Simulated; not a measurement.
# Ta6Al2C4, PBE: a self-consistent calculation at fixed positions

Program: an electronic-structure code (development build), plane waves with its own PAW datasets. The cell is a crystal's, with a point defect. It was generated, and needn't be a real material.

## Input

Lengths are in Å, energies in eV and positions fractional. Keys for the starting density, mixing and convergence are left out.

```yaml
crystal:
  lattice:
    - [3.112299, -0.009167, 0.003033]
    - [-1.564089, 2.710782, -0.005952]
    - [0.018781, -0.031718, 19.204325]
  atoms:
    - { symbol: Ta, position: [0.684046, 0.352874, 0.634117] }
    - { symbol: Ta, position: [0.331027, 0.743675, 0.128105] }
    - { symbol: Ta, position: [0.675173, 0.385319, 0.861658] }
    - { symbol: Ta, position: [0.295798, 0.639954, 0.36213] }
    - { symbol: Al, position: [0.976216, 0.947839, 0.502755] }
    - { symbol: Ta, position: [0.991807, 0.959247, 0.011394] }
    - { symbol: Al, position: [0.004488, 0.003008, 0.7519] }
    - { symbol: Ta, position: [0.990599, 0.965702, 0.255034] }
    - { symbol: C, position: [0.304234, 0.584297, 0.570213] }
    - { symbol: C, position: [0.635695, 0.305535, 0.07264] }
    - { symbol: C, position: [0.348627, 0.68035, 0.93428] }
    - { symbol: C, position: [0.624293, 0.350221, 0.433755] }
kpoints:
  mp_grid: { grid: [7, 7, 1], shift: [0.0, 0.0, 0.5] }
magnetization:
  spin_polarized: false
scf:
  occupations: { method: fermi_dirac }
  lower_state_search: "off"
hamiltonian:
  pseudopotentials: { kind: paw }
  xc: pbe
basis:
  ecutwfc: 420
```

## Result

- Free energy: -61673.2624 eV per cell, -5139.4385 eV per atom (its zero depends on the PAW datasets)
- Energy extrapolated to zero smearing: -61673.1749 eV per cell
- Valence electrons: 100
- k-points at the start of the run: 25
- Spin: not polarised

Electrons near each atom are the smooth valence density's integral over a sphere (radii in Å: Ta 1.40, Al 1.40, C 1.06). The spheres may overlap, only waves up to 11 Å⁻¹ are summed, and the values aren't ionic charges.

| Atom | Electrons |
|---|---|
| Ta 1 | 11.44 |
| Ta 2 | 11.90 |
| Ta 3 | 11.30 |
| Ta 4 | 11.48 |
| Al 5 | 2.47 |
| Ta 6 | 11.72 |
| Al 7 | 2.26 |
| Ta 8 | 11.33 |
| C 9 | 4.02 |
| C 10 | 4.46 |
| C 11 | 3.89 |
| C 12 | 3.87 |

Long-wave Fourier components of the smooth valence density, as the integral over the cell of the density times exp(-iG·r), in electrons:

| h k l | d, Å | Re | Im |
|---|---|---|---|
| 0 0 1 | 19.204 | 9.76 | -10.4 |
| 0 0 2 | 9.602 | 3.92 | -1.55 |
| 0 0 3 | 6.401 | 10.1 | 5.47 |
| 0 0 4 | 4.801 | -17.4 | -7.37 |
| 0 0 5 | 3.841 | 4.13 | -10.8 |
| 0 0 6 | 3.201 | 0.70 | 0.58 |
| 0 0 7 | 2.744 | 5.40 | 4.29 |
| 0 1 0 | 2.706 | -4.65 | 4.00 |
| 1 -1 0 | 2.705 | -3.23 | -4.95 |
| 1 0 0 | 2.691 | -2.17 | -0.23 |
| 0 1 -1 | 2.681 | -3.98 | 12.5 |
| 1 -1 1 | 2.680 | 12.8 | -5.16 |
| 0 1 1 | 2.679 | 20.4 | -5.25 |
| 1 -1 -1 | 2.677 | -5.88 | 0.53 |

This state isn't known to be the ground state.
